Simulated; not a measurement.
# Te2OsSc6, PBE: a self-consistent calculation at fixed positions

Program: an electronic-structure code (development build), plane waves with its own PAW datasets. The cell matches entry 4344168 of the Crystallography Open Database, at 0.978 times its volume per atom.

## Input

Lengths are in Å, energies in eV and positions fractional. Keys for the starting density, mixing and convergence are left out.

```yaml
crystal:
  lattice:
    - [7.569499, 0.0, 0.0]
    - [-3.78475, 6.555383, 0.0]
    - [0.0, 0.0, 3.834869]
  atoms:
    - { symbol: Te, position: [0.3333, 0.6667, 0.0] }
    - { symbol: Te, position: [0.6667, 0.3333, 0.0] }
    - { symbol: Os, position: [0.0, 0.0, 0.5] }
    - { symbol: Sc, position: [0.6126, 0.0, 0.5] }
    - { symbol: Sc, position: [0.3874, 0.3874, 0.5] }
    - { symbol: Sc, position: [1.0, 0.6126, 0.5] }
    - { symbol: Sc, position: [0.2386, 0.0, 0.0] }
    - { symbol: Sc, position: [0.7614, 0.7614, 0.0] }
    - { symbol: Sc, position: [0.0, 0.2386, 0.0] }
kpoints:
  mp_grid: { grid: [3, 3, 5], shift: [0.0, 0.0, 0.5] }
magnetization:
  spin_polarized: false
scf:
  occupations: { method: fermi_dirac }
  lower_state_search: "off"
hamiltonian:
  pseudopotentials: { kind: paw }
  xc: pbe
basis:
  ecutwfc: 420
```

## Result

- Free energy: -38165.6853 eV per cell, -4240.6317 eV per atom (its zero depends on the PAW datasets)
- Energy extrapolated to zero smearing: -38165.5526 eV per cell
- Valence electrons: 114
- k-points at the start of the run: 12
- Spin: not polarised

Electrons near each atom are the smooth valence density's integral over a sphere (radii in Å: Te 1.40, Os 1.40, Sc 1.40). The spheres may overlap, only waves up to 11 Å⁻¹ are summed, and the values aren't ionic charges.

| Atom | Electrons |
|---|---|
| Te 1 | 14.31 |
| Te 2 | 14.31 |
| Os 3 | 15.03 |
| Sc 4 | 9.56 |
| Sc 5 | 9.56 |
| Sc 6 | 9.56 |
| Sc 7 | 9.78 |
| Sc 8 | 9.78 |
| Sc 9 | 9.78 |

Long-wave Fourier components of the smooth valence density, as its integral over the cell times exp(-iG·r), in electrons:

| h k l | d, Å | Re | Im |
|---|---|---|---|
| 0 1 0 | 6.555 | 6.21 | 0.00 |
| 1 0 0 | 6.555 | 6.21 | 0.00 |
| 1 -1 0 | 6.555 | 6.20 | 0.00 |
| 0 0 1 | 3.835 | 11.2 | 0.00 |
| 1 1 0 | 3.785 | 16.8 | 3.24 |
| 1 -2 0 | 3.785 | 16.8 | 3.24 |
| 2 -1 0 | 3.785 | 16.8 | -3.24 |
| 0 1 1 | 3.310 | -8.79 | 0.00 |
| 0 1 -1 | 3.310 | -8.79 | 0.00 |
| 1 0 1 | 3.310 | -8.79 | 0.00 |
| 1 0 -1 | 3.310 | -8.79 | 0.00 |
| 1 -1 1 | 3.310 | -8.80 | 0.00 |
| 1 -1 -1 | 3.310 | -8.80 | 0.00 |
| 0 2 0 | 3.278 | 1.91 | 0.00 |

This state isn't known to be the ground state.
